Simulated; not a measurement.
# Ru2AlNb, PBE: a self-consistent calculation at fixed positions

Program: an electronic-structure code (development build), plane waves with its own PAW datasets. The cell is strained, with displaced atoms. It was generated, and needn't be a real material.

## Input

Lengths are in Å, energies in eV and positions fractional. Keys for the starting density, mixing and convergence are left out.

```yaml
crystal:
  lattice:
    - [-0.00343, 3.055814, 3.057407]
    - [3.064544, -0.00577, 3.059747]
    - [3.058305, 3.051915, 0.00047]
  atoms:
    - { symbol: Ru, position: [0.258053, 0.3266, 0.221964] }
    - { symbol: Ru, position: [0.776234, 0.762128, 0.757358] }
    - { symbol: Al, position: [0.996835, 0.931017, 0.042057] }
    - { symbol: Nb, position: [0.479727, 0.48373, 0.531189] }
kpoints:
  mp_grid: { grid: [5, 5, 5], shift: [0.5, 0.0, 0.0] }
magnetization:
  spin_polarized: false
scf:
  occupations: { method: fermi_dirac }
  lower_state_search: "off"
hamiltonian:
  pseudopotentials: { kind: paw }
  xc: pbe
basis:
  ecutwfc: 420
```

## Result

- Free energy: -16847.9603 eV per cell, -4211.9901 eV per atom (its zero depends on the PAW datasets)
- Energy extrapolated to zero smearing: -16847.9504 eV per cell
- Valence electrons: 48
- k-points at the start of the run: 63
- Spin: not polarised

Electrons near each atom are the smooth valence density's integral over a sphere (radii in Å: Ru 1.40, Al 1.40, Nb 1.40). The spheres may overlap, only waves up to 11 Å⁻¹ are summed, and the values aren't ionic charges.

| Atom | Electrons |
|---|---|
| Ru 1 | 15.65 |
| Ru 2 | 15.52 |
| Al 3 | 2.98 |
| Nb 4 | 11.77 |

Long-wave Fourier components of the smooth valence density, as the integral over the cell of the density times exp(-iG·r), in electrons:

| h k l | d, Å | Re | Im |
|---|---|---|---|
| 0 1 0 | 3.538 | -11.4 | 0.85 |
| 1 0 0 | 3.535 | -5.68 | -1.16 |
| 1 1 1 | 3.529 | -6.32 | -0.32 |
| 0 0 1 | 3.529 | -4.43 | 1.46 |
| 0 1 1 | 3.063 | -11.7 | 3.70 |
| 1 1 0 | 3.058 | -10.8 | 9.34 |
| 1 0 1 | 3.057 | -12.0 | 0.18 |
| 1 -1 0 | 2.167 | 16.6 | 2.28 |
| 1 2 1 | 2.165 | 14.6 | -6.63 |
| 1 0 -1 | 2.163 | 16.8 | -0.91 |
| 0 1 -1 | 2.163 | 15.6 | -2.97 |
| 2 1 1 | 2.161 | 16.0 | -4.76 |
| 1 1 2 | 2.160 | 16.7 | -3.97 |
| 0 2 1 | 1.849 | -0.78 | -1.46 |

This state isn't known to be the ground state.
